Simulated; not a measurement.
# PBO4, r2SCAN: a self-consistent calculation at fixed positions

Program: an electronic-structure code (development build), plane waves with its own PAW datasets. The cell is a known structure type with other elements put in, at an estimated volume, with no exact symmetry. It was generated, and needn't be a real material.

## Input

Lengths are in Å, energies in eV and positions fractional. Keys for the starting density, mixing and convergence are left out.

```yaml
crystal:
  lattice:
    - [0.00955683, 4.36093301, -0.00070865]
    - [4.33671589, 0.00955683, -0.01925459]
    - [2.18789342, 2.18578732, -3.30552228]
  atoms:
    - { symbol: P, position: [0.99047, 0.990754, 0.999419] }
    - { symbol: B, position: [0.742954, 0.255825, 0.48673] }
    - { symbol: O, position: [0.399202, 0.259633, 0.750249] }
    - { symbol: O, position: [0.725852, 0.13135, 0.265971] }
    - { symbol: O, position: [0.866899, 0.990854, 0.74937] }
    - { symbol: O, position: [0.000938, 0.6105, 0.261994] }
kpoints:
  mp_grid: { grid: [5, 5, 6], shift: [0.0, 0.5, 0.5] }
magnetization:
  spin_polarized: false
scf:
  occupations: { method: cold, width: 0.0963 }
  lower_state_search: "off"
hamiltonian:
  pseudopotentials: { kind: paw }
  xc: r2scan
basis:
  ecutwfc: 500
```

## Result

- Free energy: -3194.1020 eV per cell, -532.3503 eV per atom (its zero depends on the PAW datasets)
- Energy extrapolated to zero smearing: -3194.1020 eV per cell
- Valence electrons: 32
- k-points at the start of the run: 75
- Spin: not polarised

Electrons near each atom are the smooth valence density's integral over a sphere (radii in Å: P 1.39, B 1.15, O 0.95). The spheres may overlap, only waves up to 11 Å⁻¹ are summed, and the values aren't ionic charges.

| Atom | Electrons |
|---|---|
| P 1 | 9.61 |
| B 2 | 5.55 |
| O 3 | 6.05 |
| O 4 | 6.09 |
| O 5 | 6.11 |
| O 6 | 6.12 |

Long-wave Fourier components of the smooth valence density, as its integral over the cell times exp(-iG·r), in electrons:

| h k l | d, Å | Re | Im |
|---|---|---|---|
| 0 1 1 | 3.638 | 6.12 | 6.77 |
| 1 0 1 | 3.637 | 6.03 | -6.66 |
| 1 0 0 | 3.636 | 5.50 | 7.15 |
| 0 1 0 | 3.608 | 6.16 | -6.40 |
| 0 0 1 | 3.295 | -0.30 | -0.05 |
| 1 1 1 | 3.082 | -0.55 | 0.55 |
| 1 -1 0 | 3.068 | -0.73 | -0.78 |
| 1 1 2 | 2.258 | 0.52 | -10.6 |
| 1 -1 -1 | 2.252 | 1.78 | -10.6 |
| 1 1 0 | 2.244 | 1.02 | 11.0 |
| 1 -1 1 | 2.239 | 1.63 | 10.6 |
| 2 0 1 | 2.180 | -6.53 | 0.83 |
| 0 2 1 | 2.168 | -6.45 | 0.37 |
| 0 1 2 | 1.967 | -2.07 | 2.83 |

This state isn't known to be the ground state.
